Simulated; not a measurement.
# Br4Be2, PBE: a self-consistent calculation at fixed positions

Program: an electronic-structure code (development build), plane waves with its own PAW datasets. The cell is strained, with displaced atoms. It was generated, and needn't be a real material.

## Input

Lengths are in Å, energies in eV and positions fractional. Keys for the starting density, mixing and convergence are left out.

```yaml
crystal:
  lattice:
    - [-0.105921, -0.042633, 5.378028]
    - [5.376114, -0.064217, -0.106418]
    - [2.681027, 5.155639, -2.782237]
  atoms:
    - { symbol: Br, position: [0.105051, 0.09383, 0.20908] }
    - { symbol: Br, position: [0.871204, 0.889303, 0.774177] }
    - { symbol: Br, position: [0.384411, 0.316849, 0.778112] }
    - { symbol: Br, position: [0.614269, 0.68291, 0.209733] }
    - { symbol: Be, position: [0.254017, 0.00683, 0.001289] }
    - { symbol: Be, position: [0.739808, 0.010153, 0.987206] }
kpoints:
  mp_grid: { grid: [4, 4, 4], shift: [0.0, 0.0, 0.0] }
magnetization:
  spin_polarized: false
scf:
  occupations: { method: fermi_dirac }
  lower_state_search: "off"
hamiltonian:
  pseudopotentials: { kind: paw }
  xc: pbe
basis:
  ecutwfc: 420
```

## Result

- Free energy: -11323.7091 eV per cell, -1887.2848 eV per atom (its zero depends on the PAW datasets)
- Energy extrapolated to zero smearing: -11323.7091 eV per cell
- Valence electrons: 32
- k-points at the start of the run: 36
- Spin: not polarised

Electrons near each atom are the smooth valence density's integral over a sphere (radii in Å: Br 1.40, Be 1.31). The spheres may overlap, only waves up to 11 Å⁻¹ are summed, and the values aren't ionic charges.

| Atom | Electrons |
|---|---|
| Br 1 | 6.31 |
| Br 2 | 6.23 |
| Br 3 | 6.28 |
| Br 4 | 6.25 |
| Be 5 | 2.68 |
| Be 6 | 2.85 |

Long-wave Fourier components of the smooth valence density, as its integral over the cell times exp(-iG·r), in electrons:

| h k l | d, Å | Re | Im |
|---|---|---|---|
| 0 0 1 | 5.165 | 6.85 | 0.30 |
| 0 1 0 | 4.814 | 6.22 | 0.33 |
| 1 0 -1 | 4.800 | 0.02 | 0.44 |
| 1 0 0 | 4.736 | -0.19 | 0.54 |
| 0 1 1 | 4.720 | 6.02 | -0.13 |
| 1 -1 -1 | 3.877 | 0.65 | 0.00 |
| 1 1 0 | 3.726 | -0.90 | 0.21 |
| 1 -1 0 | 3.109 | 11.6 | 0.17 |
| 1 -1 -2 | 3.092 | -11.3 | 0.90 |
| 1 1 -1 | 3.063 | 11.1 | 0.29 |
| 1 1 1 | 2.982 | -10.9 | -1.16 |
| 0 1 -1 | 2.931 | -0.36 | 0.10 |
| 1 0 -2 | 2.921 | -0.01 | -0.04 |
| 1 0 1 | 2.878 | -0.18 | -0.24 |

This state isn't known to be the ground state.
